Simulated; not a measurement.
# S8Nd4, PBE: a self-consistent calculation at fixed positions

Program: an electronic-structure code (development build), plane waves with its own PAW datasets. The cell is strained, with displaced atoms. It was generated, and needn't be a real material.

## Input

Lengths are in Å, energies in eV and positions fractional. Keys for the starting density, mixing and convergence are left out.

```yaml
crystal:
  lattice:
    - [7.988783, 0.043509, 0.051511]
    - [0.021754, 4.048643, 0.004044]
    - [4.045819, 0.029829, 8.0921]
  atoms:
    - { symbol: S, position: [0.984886, 0.003572, 0.0136] }
    - { symbol: S, position: [0.509073, 0.98549, 0.999081] }
    - { symbol: S, position: [0.248364, 0.456519, 0.001818] }
    - { symbol: S, position: [0.738828, 0.508838, 0.991393] }
    - { symbol: Nd, position: [0.379393, 0.483934, 0.261087] }
    - { symbol: Nd, position: [0.8637, 0.480564, 0.2699] }
    - { symbol: Nd, position: [0.354732, 0.03644, 0.747137] }
    - { symbol: Nd, position: [0.876722, 0.011819, 0.730236] }
    - { symbol: S, position: [0.178562, 0.506013, 0.627105] }
    - { symbol: S, position: [0.660857, 0.474691, 0.644101] }
    - { symbol: S, position: [0.039732, 0.027484, 0.38412] }
    - { symbol: S, position: [0.596157, 0.00947, 0.355612] }
kpoints:
  mp_grid: { grid: [3, 5, 3], shift: [0.0, 0.5, 0.5] }
magnetization:
  spin_polarized: false
scf:
  occupations: { method: fermi_dirac }
  lower_state_search: "off"
hamiltonian:
  pseudopotentials: { kind: paw }
  xc: pbe
basis:
  ecutwfc: 420
```

## Result

- Free energy: -36553.7207 eV per cell, -3046.1434 eV per atom (its zero depends on the PAW datasets)
- Energy extrapolated to zero smearing: -36552.5735 eV per cell
- Valence electrons: 104
- k-points at the start of the run: 23
- Spin: not polarised

Electrons near each atom are the smooth valence density's integral over a sphere (radii in Å: S 1.32, Nd 1.40). The spheres may overlap, only waves up to 11 Å⁻¹ are summed, and the values aren't ionic charges.

| Atom | Electrons |
|---|---|
| S 1 | 5.22 |
| S 2 | 5.22 |
| S 3 | 5.24 |
| S 4 | 5.22 |
| Nd 5 | 11.45 |
| Nd 6 | 11.51 |
| Nd 7 | 11.49 |
| Nd 8 | 11.48 |
| S 9 | 5.33 |
| S 10 | 5.30 |
| S 11 | 5.32 |
| S 12 | 5.34 |

Long-wave Fourier components of the smooth valence density, as its integral over the cell times exp(-iG·r), in electrons:

| h k l | d, Å | Re | Im |
|---|---|---|---|
| 0 0 1 | 8.066 | 2.84 | 0.11 |
| 1 0 1 | 7.195 | 0.38 | 0.00 |
| 1 0 0 | 7.122 | 0.34 | 1.92 |
| 1 0 2 | 4.487 | -0.09 | -0.93 |
| 1 0 -1 | 4.434 | -4.52 | -1.60 |
| 0 1 0 | 4.048 | -0.03 | -6.64 |
| 0 0 2 | 4.033 | -20.9 | 0.60 |
| 2 0 1 | 3.994 | 0.49 | -3.51 |
| 0 1 1 | 3.621 | 0.76 | 21.5 |
| 0 1 -1 | 3.615 | -0.01 | -20.2 |
| 2 0 2 | 3.598 | 1.28 | -22.9 |
| 2 0 0 | 3.561 | -1.94 | 20.2 |
| 1 1 1 | 3.544 | -2.32 | -1.34 |
| 1 1 0 | 3.533 | 1.15 | 0.84 |

This state isn't known to be the ground state.
